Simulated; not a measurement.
# TbPd3, HSE06: a self-consistent calculation at fixed positions

Program: an electronic-structure code (development build), plane waves with its own PAW datasets. The cell matches entry 1537929 of the Crystallography Open Database, at 1.029 times its volume per atom.

## Input

Lengths are in Å, energies in eV and positions fractional. Keys for the starting density, mixing and convergence are left out.

```yaml
crystal:
  lattice:
    - [4.11315798, 0.0, 0.0]
    - [0.0, 4.11315798, 0.0]
    - [0.0, 0.0, 4.11315798]
  atoms:
    - { symbol: Tb, position: [0.0, 0.0, 0.0], spin: 6.0 }
    - { symbol: Pd, position: [0.0, 0.5, 0.5], spin: -1.0 }
    - { symbol: Pd, position: [0.5, 0.0, 0.5], spin: 1.0 }
    - { symbol: Pd, position: [0.5, 0.5, 0.0], spin: -1.0 }
kpoints:
  mp_grid: { grid: [5, 5, 5], shift: [0, 0, 0] }
magnetization:
  spin_polarized: true
scf:
  occupations: { method: gaussian, width: 0.0108 }
hamiltonian:
  pseudopotentials: { kind: paw }
  xc: hse06
basis:
  ecutwfc: 420
```

## Result

- Free energy: -30875.3275 eV per cell, -7718.8319 eV per atom (its zero depends on the PAW datasets)
- Energy extrapolated to zero smearing: -30875.3275 eV per cell
- Valence electrons: 73
- k-points at the start of the run: 18
- Spin: collinear
- Total spin moment of the cell: about 6.1 μB

Electrons near each atom are the smooth valence density's integral over a sphere (radii in Å: Tb 1.40, Pd 1.40). The spheres may overlap, only waves up to 11 Å⁻¹ are summed, and the values aren't ionic charges. The spin moments are the program's own, from other spheres that don't overlap.

| Atom | Electrons | Spin moment, μB |
|---|---|---|
| Tb 1 | 16.79 | 6.03 |
| Pd 2 | 17.39 | -0.01 |
| Pd 3 | 17.39 | -0.01 |
| Pd 4 | 17.39 | -0.01 |

Long-wave Fourier components of the smooth valence density, as its integral over the cell times exp(-iG·r), in electrons:

| h k l | d, Å | Re | Im |
|---|---|---|---|
| 0 0 1 | 4.113 | -0.22 | 0.00 |
| 0 1 0 | 4.113 | -0.22 | 0.00 |
| 1 0 0 | 4.113 | -0.22 | 0.00 |
| 0 1 1 | 2.908 | -0.20 | 0.00 |
| 0 1 -1 | 2.908 | -0.21 | 0.00 |
| 1 0 1 | 2.908 | -0.20 | 0.00 |
| 1 0 -1 | 2.908 | -0.20 | 0.00 |
| 1 1 0 | 2.908 | -0.20 | 0.00 |
| 1 -1 0 | 2.908 | -0.20 | 0.00 |
| 1 1 1 | 2.375 | 37.2 | 0.00 |
| 1 1 -1 | 2.375 | 37.2 | 0.00 |
| 1 -1 1 | 2.375 | 37.2 | 0.00 |
| 1 -1 -1 | 2.375 | 37.2 | 0.00 |
| 0 0 2 | 2.057 | 31.1 | 0.00 |

This state isn't known to be the ground state. A hybrid can settle in a wrong state on a partly filled d or f shell, so these values are doubtful.
